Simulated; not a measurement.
# Sn4Co2, a composed functional: a self-consistent calculation at fixed positions

Program: an electronic-structure code (development build), plane waves with its own PAW datasets. The cell matches entry 1524261 of the Crystallography Open Database, at 1.013 times its volume per atom.

## Input

Lengths are in Å, energies in eV and positions fractional. Keys for the starting density, mixing and convergence are left out.

```yaml
crystal:
  lattice:
    - [-3.196164, 3.196164, 2.740215]
    - [3.196164, -3.196164, 2.740215]
    - [3.196164, 3.196164, -2.740215]
  atoms:
    - { symbol: Sn, position: [0.658, 0.158, 0.816] }
    - { symbol: Sn, position: [0.158, 0.342, 0.5] }
    - { symbol: Sn, position: [0.342, 0.842, 0.184] }
    - { symbol: Sn, position: [0.842, 0.658, 0.5] }
    - { symbol: Co, position: [0.25, 0.25, 0.0] }
    - { symbol: Co, position: [0.75, 0.75, 0.0] }
kpoints:
  mp_grid: { grid: [3, 3, 2], shift: [0, 0, 0] }
magnetization:
  spin_polarized: false
scf:
  occupations: { method: fermi_dirac }
hamiltonian:
  pseudopotentials: { kind: paw }
  xc:
    exchange: hjs_pbesol
    correlation: pbesol
    exx: { coeff: 0.164, omega: 0.228 }
basis:
  ecutwfc: 420
```

## Result

The hybrid ran on the mesh above. Its free energy and density were then corrected to a 4×4×4 mesh, by adding the change that a PBEsol run showed between the two meshes.

- Free energy: -34058.1128 eV per cell, -5676.3521 eV per atom (its zero depends on the PAW datasets)
- Valence electrons: 90
- k-points at the start of the run: 8
- Spin: not polarised

Electrons near each atom are the smooth valence density's integral over a sphere (radii in Å: Sn 1.40, Co 1.39). The spheres may overlap, only waves up to 11 Å⁻¹ are summed, and the values aren't ionic charges.

| Atom | Electrons |
|---|---|
| Sn 1 | 12.27 |
| Sn 2 | 12.27 |
| Sn 3 | 12.27 |
| Sn 4 | 12.27 |
| Co 5 | 16.69 |
| Co 6 | 16.69 |

Long-wave Fourier components of the smooth valence density, as its integral over the cell times exp(-iG·r), in electrons:

| h k l | d, Å | Re | Im |
|---|---|---|---|
| 0 0 1 | 4.520 | 16.9 | 0.00 |
| 1 -1 0 | 4.520 | 16.9 | 0.00 |
| 1 -1 1 | 3.196 | 12.4 | 0.00 |
| 1 -1 -1 | 3.196 | 12.4 | 0.00 |
| 1 1 -1 | 2.740 | 5.90 | 0.00 |
| 0 1 1 | 2.535 | 21.2 | 0.00 |
| 0 1 -2 | 2.535 | -21.2 | 0.00 |
| 1 0 1 | 2.535 | -21.2 | 0.00 |
| 1 0 -2 | 2.535 | 21.2 | 0.00 |
| 1 -2 0 | 2.535 | -21.2 | 0.00 |
| 1 -2 1 | 2.535 | 21.2 | 0.00 |
| 2 -1 0 | 2.535 | 21.2 | 0.00 |
| 2 -1 -1 | 2.535 | -21.2 | 0.00 |
| 0 2 -1 | 2.343 | -29.4 | 0.00 |

This state isn't known to be the ground state.
